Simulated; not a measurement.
# Mn2O8Ni4, PBE +U: a self-consistent calculation at fixed positions

Program: an electronic-structure code (development build), plane waves with its own PAW datasets. The cell is a known structure type with other elements put in, at an estimated volume. It was generated, and needn't be a real material.

## Input

Lengths are in Å, energies in eV and positions fractional. Keys for the starting density, mixing and convergence are left out.

```yaml
crystal:
  lattice:
    - [-2.88573318, 2.88573318, 4.07331138]
    - [2.88573318, -2.88573318, 4.07331138]
    - [2.88573318, 2.88573318, -4.07331138]
  atoms:
    - { symbol: Mn, position: [0.875, 0.125, 0.75] }
    - { symbol: Mn, position: [0.125, 0.875, 0.25] }
    - { symbol: O, position: [0.2598, 0.7415, 0.5183] }
    - { symbol: O, position: [0.7415, 0.7232, 0.4817] }
    - { symbol: O, position: [0.7232, 0.7415, 0.9817] }
    - { symbol: O, position: [0.7415, 0.2598, 0.0183] }
    - { symbol: O, position: [0.7402, 0.2585, 0.4817] }
    - { symbol: O, position: [0.2585, 0.7402, 0.9817] }
    - { symbol: O, position: [0.2768, 0.2585, 0.0183] }
    - { symbol: O, position: [0.2585, 0.2768, 0.5183] }
    - { symbol: Ni, position: [0.5, 0.5, 0.0] }
    - { symbol: Ni, position: [0.5, 0.0, 0.0] }
    - { symbol: Ni, position: [0.0, 0.5, 0.5] }
    - { symbol: Ni, position: [0.5, 0.5, 0.5] }
kpoints:
  mp_grid: { grid: [4, 4, 5], shift: [0.5, 0.5, 0.0] }
magnetization:
  spin_polarized: true
scf:
  occupations: { method: fermi_dirac, width: 0.0157 }
hamiltonian:
  pseudopotentials: { kind: paw }
  xc: pbe
  hubbard: { projectors: atomic, sites: [{ species: Mn, l: d, u_eff: 3.35 }] }
basis:
  ecutwfc: 420
```

## Result

- Free energy: -35686.8597 eV per cell, -2549.0614 eV per atom (its zero depends on the PAW datasets)
- Energy extrapolated to zero smearing: -35686.8549 eV per cell
- Valence electrons: 150
- k-points at the start of the run: 40 (the crystal's symmetry wasn't imposed)
- Spin: collinear
- Total spin moment of the cell: about 0.0 μB

Electrons near each atom are the smooth valence density's integral over a sphere (radii in Å: Mn 1.40, O 0.95, Ni 1.38). The spheres may overlap, only waves up to 11 Å⁻¹ are summed, and the values aren't ionic charges. The spin moments are the program's own, from other spheres that don't overlap.

| Atom | Electrons | Spin moment, μB |
|---|---|---|
| Mn 1 | 15.17 | 3.48 |
| Mn 2 | 15.17 | -3.48 |
| O 3 | 5.72 | 0.07 |
| O 4 | 5.72 | -0.10 |
| O 5 | 5.72 | 0.10 |
| O 6 | 5.72 | -0.07 |
| O 7 | 5.72 | -0.10 |
| O 8 | 5.72 | 0.10 |
| O 9 | 5.72 | -0.06 |
| O 10 | 5.72 | 0.06 |
| Ni 11 | 18.32 | 0.91 |
| Ni 12 | 18.32 | 0.92 |
| Ni 13 | 18.32 | -0.92 |
| Ni 14 | 18.32 | -0.91 |

Long-wave Fourier components of the smooth valence density, as its integral over the cell times exp(-iG·r), in electrons:

| h k l | d, Å | Re | Im |
|---|---|---|---|
| 0 1 0 | 4.709 | -17.3 | 0.00 |
| 0 1 -1 | 4.709 | 17.3 | 0.00 |
| 1 0 0 | 4.709 | -17.3 | 0.00 |
| 1 0 -1 | 4.709 | -17.3 | 0.00 |
| 1 -1 1 | 2.886 | -20.5 | 0.00 |
| 1 -1 -1 | 2.886 | 20.5 | 0.00 |
| 0 2 -1 | 2.883 | -20.5 | 0.00 |
| 1 1 0 | 2.883 | 20.5 | 0.00 |
| 1 1 -2 | 2.883 | -20.5 | 0.00 |
| 2 0 -1 | 2.883 | 20.5 | 0.00 |
| 0 1 1 | 2.461 | 36.1 | 0.02 |
| 0 1 -2 | 2.461 | -36.1 | 0.02 |
| 1 0 1 | 2.461 | -36.1 | -0.02 |
| 1 0 -2 | 2.461 | -36.1 | 0.02 |

A later search on this cell and these settings reached a state 4.0 meV per atom lower, so the state above isn't the ground state.
